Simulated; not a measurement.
# Se8Hg4, r2SCAN: a self-consistent calculation at fixed positions

Program: an electronic-structure code (development build), plane waves with its own PAW datasets. The cell is a known structure type with other elements put in, at an estimated volume, with no exact symmetry. It was generated, and needn't be a real material.

## Input

Lengths are in Å, energies in eV and positions fractional. Keys for the starting density, mixing and convergence are left out.

```yaml
crystal:
  lattice:
    - [8.18877341, -0.13190668, -0.00418193]
    - [-0.06595334, 4.14239307, 0.06379425]
    - [-0.00421254, 0.12852835, 8.16134402]
  atoms:
    - { symbol: Se, position: [0.114298, 0.181158, 0.495488] }
    - { symbol: Se, position: [0.380044, 0.672232, 0.49573] }
    - { symbol: Se, position: [0.878671, 0.812305, 0.504076] }
    - { symbol: Se, position: [0.615117, 0.321343, 0.495523] }
    - { symbol: Hg, position: [0.117262, 0.717154, 0.777567] }
    - { symbol: Hg, position: [0.372818, 0.228224, 0.223972] }
    - { symbol: Hg, position: [0.873037, 0.289449, 0.216683] }
    - { symbol: Hg, position: [0.627433, 0.779617, 0.776722] }
    - { symbol: Se, position: [0.118776, 0.74147, 0.136227] }
    - { symbol: Se, position: [0.376071, 0.239887, 0.870079] }
    - { symbol: Se, position: [0.877998, 0.259759, 0.863632] }
    - { symbol: Se, position: [0.614245, 0.760799, 0.136575] }
kpoints:
  mp_grid: { grid: [3, 4, 3], shift: [0.0, 0.5, 0.0] }
magnetization:
  spin_polarized: false
scf:
  occupations: { method: gaussian, width: 0.0158 }
  lower_state_search: "off"
hamiltonian:
  pseudopotentials: { kind: paw }
  xc: r2scan
basis:
  ecutwfc: 500
```

## Result

- Free energy: -99131.8140 eV per cell, -8260.9845 eV per atom (its zero depends on the PAW datasets)
- Energy extrapolated to zero smearing: -99131.8125 eV per cell
- Valence electrons: 208
- k-points at the start of the run: 18
- Spin: not polarised

Electrons near each atom are the smooth valence density's integral over a sphere (radii in Å: Se 1.40, Hg 1.40). The spheres may overlap, only waves up to 11 Å⁻¹ are summed, and the values aren't ionic charges.

| Atom | Electrons |
|---|---|
| Se 1 | 14.91 |
| Se 2 | 14.88 |
| Se 3 | 14.91 |
| Se 4 | 14.89 |
| Hg 5 | 18.45 |
| Hg 6 | 18.44 |
| Hg 7 | 18.45 |
| Hg 8 | 18.43 |
| Se 9 | 14.81 |
| Se 10 | 14.79 |
| Se 11 | 14.83 |
| Se 12 | 14.80 |

Long-wave Fourier components of the smooth valence density, as its integral over the cell times exp(-iG·r), in electrons:

| h k l | d, Å | Re | Im |
|---|---|---|---|
| 1 0 0 | 8.186 | 0.66 | 0.54 |
| 0 0 1 | 8.158 | -6.94 | -1.16 |
| 1 0 -1 | 5.779 | 2.21 | -2.06 |
| 1 0 1 | 5.778 | -1.43 | 1.83 |
| 0 1 0 | 4.139 | -3.08 | 0.01 |
| 2 0 0 | 4.093 | 8.27 | 0.38 |
| 0 0 2 | 4.079 | -12.5 | 0.68 |
| 1 -1 0 | 3.742 | 6.41 | -0.51 |
| 0 1 1 | 3.739 | -19.1 | 0.61 |
| 2 0 -1 | 3.659 | -21.8 | 0.66 |
| 2 0 1 | 3.658 | 17.1 | 0.83 |
| 1 0 -2 | 3.651 | -2.43 | 0.36 |
| 1 0 2 | 3.651 | 0.65 | -2.06 |
| 1 1 0 | 3.647 | 3.97 | 0.81 |

This state isn't known to be the ground state.
